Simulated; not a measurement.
# CuCoP2O7, PBE +U: a self-consistent calculation at fixed positions

Program: an electronic-structure code (development build), plane waves with its own PAW datasets. The cell is strained, with displaced atoms. It was generated, and needn't be a real material.

## Input

Lengths are in Å, energies in eV and positions fractional. Keys for the starting density, mixing and convergence are left out.

```yaml
crystal:
  lattice:
    - [1.647645, -4.152448, -0.13328]
    - [2.697297, 2.283212, 4.136466]
    - [-2.693798, -2.025256, 4.019834]
  atoms:
    - { symbol: Cu, position: [0.731794, 0.919991, 0.539084] }
    - { symbol: Co, position: [0.718463, 0.271573, 0.920576] }
    - { symbol: P, position: [0.322604, 0.41021, 0.420022] }
    - { symbol: P, position: [0.119636, 0.805679, 0.031836] }
    - { symbol: O, position: [0.992724, 0.270082, 0.610853] }
    - { symbol: O, position: [0.451908, 0.252029, 0.277086] }
    - { symbol: O, position: [0.515414, 0.539287, 0.560131] }
    - { symbol: O, position: [0.243462, 0.533849, 0.154099] }
    - { symbol: O, position: [0.44605, 0.003775, 0.842618] }
    - { symbol: O, position: [0.971567, 0.663766, 0.857749] }
    - { symbol: O, position: [0.956062, 0.98572, 0.154293] }
kpoints:
  mp_grid: { grid: [4, 4, 4], shift: [0.5, 0.0, 0.0] }
magnetization:
  spin_polarized: true
scf:
  occupations: { method: gaussian, width: 0.0139 }
hamiltonian:
  pseudopotentials: { kind: paw }
  xc: pbe
  hubbard:
    projectors: all-electron-ortho-atomic
    sites:
      - { species: Co, l: d, u_eff: 4.79 }
      - { species: Cu, l: d, u_eff: 3.22 }
basis:
  ecutwfc: 420
```

## Result

- Free energy: -17229.2987 eV per cell, -1566.2999 eV per atom (its zero depends on the PAW datasets)
- Energy extrapolated to zero smearing: -17229.2987 eV per cell
- Valence electrons: 88
- k-points at the start of the run: 32
- Spin: collinear
- Total spin moment of the cell: about 2.0 μB

Electrons near each atom are the smooth valence density's integral over a sphere (radii in Å: Cu 1.40, Co 1.39, P 1.39, O 0.95). The spheres may overlap, only waves up to 11 Å⁻¹ are summed, and the values aren't ionic charges. The spin moments are the program's own, from other spheres that don't overlap.

| Atom | Electrons | Spin moment, μB |
|---|---|---|
| Cu 1 | 18.35 | -0.62 |
| Co 2 | 16.77 | 2.43 |
| P 3 | 11.23 | 0.00 |
| P 4 | 9.04 | 0.00 |
| O 5 | 5.89 | -0.06 |
| O 6 | 6.10 | 0.01 |
| O 7 | 6.10 | -0.04 |
| O 8 | 5.93 | 0.01 |
| O 9 | 5.85 | -0.03 |
| O 10 | 6.02 | 0.01 |
| O 11 | 5.88 | -0.04 |

Long-wave Fourier components of the smooth valence density, as its integral over the cell times exp(-iG·r), in electrons:

| h k l | d, Å | Re | Im |
|---|---|---|---|
| 0 1 0 | 5.180 | 7.89 | -8.75 |
| 0 0 1 | 5.076 | -0.66 | 9.08 |
| 1 0 0 | 4.268 | -3.46 | 20.4 |
| 0 1 1 | 4.072 | -6.07 | -5.53 |
| 1 -1 0 | 3.818 | -2.91 | 9.29 |
| 1 0 1 | 3.629 | -8.55 | -5.44 |
| 0 1 -1 | 3.300 | -6.48 | -11.9 |
| 1 -1 1 | 3.080 | -22.6 | -35.6 |
| 1 -1 -1 | 3.024 | -22.9 | -9.97 |
| 1 0 -1 | 2.995 | 19.4 | -5.89 |
| 1 1 0 | 2.940 | 5.32 | 20.9 |
| 1 1 1 | 2.875 | 23.6 | -5.96 |
| 0 2 0 | 2.590 | 1.17 | 10.6 |
| 0 0 2 | 2.538 | 14.0 | -1.33 |

This state isn't known to be the ground state.
